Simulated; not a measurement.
# V2As2, r2SCAN: a self-consistent calculation at fixed positions

Program: an electronic-structure code (development build), plane waves with its own PAW datasets. The cell is a known structure type with other elements put in, at an estimated volume. It was generated, and needn't be a real material.

## Input

Lengths are in Å, energies in eV and positions fractional. Keys for the starting density, mixing and convergence are left out.

```yaml
crystal:
  lattice:
    - [5.24081399, 2.620407, 2.620407]
    - [2.620407, 5.24081399, 2.620407]
    - [2.620407, 2.620407, 5.24081399]
  symmetry: { detect: false, time_reversal: true }
  atoms:
    - { symbol: V, position: [0.0, 0.0, 0.0], spin: 2.0 }
    - { symbol: V, position: [0.5, 0.5, 0.5], spin: -2.0 }
    - { symbol: As, position: [0.25, 0.25, 0.25] }
    - { symbol: As, position: [0.75, 0.75, 0.75] }
kpoints:
  mp_grid: { grid: [6, 6, 6], shift: [0.5, 0.5, 0.5] }
magnetization:
  spin_polarized: true
scf:
  occupations: { method: fermi_dirac }
hamiltonian:
  pseudopotentials: { kind: paw }
  xc: r2scan
basis:
  ecutwfc: 500
```

## Result

- Free energy: -15564.9632 eV per cell, -3891.2408 eV per atom (its zero depends on the PAW datasets)
- Energy extrapolated to zero smearing: -15564.9052 eV per cell
- Valence electrons: 56
- k-points at the start of the run: 108
- Spin: collinear
- Total spin moment of the cell: about 0.0 μB

Electrons near each atom are the smooth valence density's integral over a sphere (radii in Å: V 1.40, As 1.40). The spheres may overlap, only waves up to 11 Å⁻¹ are summed, and the values aren't ionic charges. The spin moments are the program's own, from other spheres that don't overlap.

| Atom | Electrons | Spin moment, μB |
|---|---|---|
| V 1 | 11.98 | 1.99 |
| V 2 | 11.98 | -1.99 |
| As 3 | 14.34 | 0.00 |
| As 4 | 14.34 | 0.00 |

Long-wave Fourier components of the smooth valence density, as the integral over the cell of the density times exp(-iG·r), in electrons:

| h k l | d, Å | Re | Im |
|---|---|---|---|
| 0 1 0 | 3.160 | -0.02 | 0.00 |
| 1 0 0 | 3.160 | 0.02 | 0.00 |
| 2 2 2 | 3.026 | -3.57 | 0.00 |
| 0 1 1 | 3.026 | -3.60 | 0.00 |
| 1 0 1 | 3.026 | -3.60 | 0.00 |
| 1 1 0 | 3.026 | -3.58 | 0.00 |
| 1 1 2 | 2.620 | 33.2 | 0.00 |
| 1 2 1 | 2.620 | 33.2 | 0.00 |
| 2 1 1 | 2.620 | 33.2 | 0.00 |
| 1 2 2 | 2.405 | -0.02 | 0.00 |
| 2 1 2 | 2.405 | 0.02 | 0.00 |
| 2 3 2 | 2.017 | -0.07 | 0.00 |
| 3 2 2 | 2.017 | 0.07 | 0.00 |
| 2 3 3 | 1.853 | 23.6 | 0.00 |

This state isn't known to be the ground state.
